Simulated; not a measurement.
# RbAlF4Tl3La3, revPBE: a self-consistent calculation at fixed positions

Program: an electronic-structure code (development build), plane waves with its own PAW datasets. The cell is a stack of two films. It was generated, and needn't be a real material.

## Input

Lengths are in Å, energies in eV and positions fractional. Keys for the starting density, mixing and convergence are left out.

```yaml
crystal:
  lattice:
    - [3.761916, -0.011022, -0.003015]
    - [-0.011022, 3.803439, -0.020197]
    - [-0.015177, -0.101673, 18.99269]
  atoms:
    - { symbol: Rb, position: [0.059362, 0.710173, 0.106923] }
    - { symbol: Al, position: [0.606301, 0.222465, 0.258527] }
    - { symbol: F, position: [0.081597, 0.199957, 0.263232] }
    - { symbol: F, position: [0.622809, 0.72682, 0.265917] }
    - { symbol: F, position: [0.574335, 0.211119, 0.053619] }
    - { symbol: F, position: [0.576878, 0.224219, 0.178027] }
    - { symbol: Tl, position: [0.359666, 0.303612, 0.360699] }
    - { symbol: Tl, position: [0.41338, 0.308254, 0.582353] }
    - { symbol: Tl, position: [0.415475, 0.306348, 0.808782] }
    - { symbol: La, position: [0.87036, 0.799436, 0.475145] }
    - { symbol: La, position: [0.928118, 0.846586, 0.69537] }
    - { symbol: La, position: [0.886841, 0.818953, 0.913989] }
kpoints:
  mp_grid: { grid: [5, 5, 1], shift: [0.5, 0.0, 0.5] }
magnetization:
  spin_polarized: false
scf:
  occupations: { method: fermi_dirac }
  lower_state_search: "off"
hamiltonian:
  pseudopotentials: { kind: paw }
  xc: revpbe
basis:
  ecutwfc: 420
```

## Result

- Free energy: -60190.6687 eV per cell, -5015.8891 eV per atom (its zero depends on the PAW datasets)
- Energy extrapolated to zero smearing: -60190.5648 eV per cell
- Valence electrons: 112
- k-points at the start of the run: 13
- Spin: not polarised

Electrons near each atom are the smooth valence density's integral over a sphere (radii in Å: Rb 1.40, Al 1.40, F 0.96, Tl 1.40, La 1.40). The spheres may overlap, only waves up to 11 Å⁻¹ are summed, and the values aren't ionic charges.

| Atom | Electrons |
|---|---|
| Rb 1 | 7.48 |
| Al 2 | 5.30 |
| F 3 | 6.85 |
| F 4 | 6.80 |
| F 5 | 6.66 |
| F 6 | 6.88 |
| Tl 7 | 11.63 |
| Tl 8 | 11.40 |
| Tl 9 | 11.41 |
| La 10 | 8.24 |
| La 11 | 8.22 |
| La 12 | 8.23 |

Long-wave Fourier components of the smooth valence density, as its integral over the cell times exp(-iG·r), in electrons:

| h k l | d, Å | Re | Im |
|---|---|---|---|
| 0 0 1 | 18.992 | -4.61 | -8.41 |
| 0 0 2 | 9.496 | -11.5 | 0.22 |
| 0 0 3 | 6.331 | -3.53 | 4.71 |
| 0 0 4 | 4.748 | -2.66 | -13.1 |
| 0 1 0 | 3.803 | 0.59 | -16.9 |
| 0 0 5 | 3.798 | -3.23 | -4.94 |
| 1 0 0 | 3.762 | -13.1 | 0.12 |
| 0 1 -1 | 3.737 | 8.89 | 2.34 |
| 0 1 1 | 3.722 | -2.13 | 2.41 |
| 1 0 -1 | 3.691 | -0.31 | 3.67 |
| 1 0 1 | 3.689 | 3.42 | 10.1 |
| 0 1 -2 | 3.544 | 0.86 | 9.17 |
| 0 1 2 | 3.518 | 0.01 | 5.42 |
| 1 0 -2 | 3.499 | -0.45 | 2.95 |

This state isn't known to be the ground state.
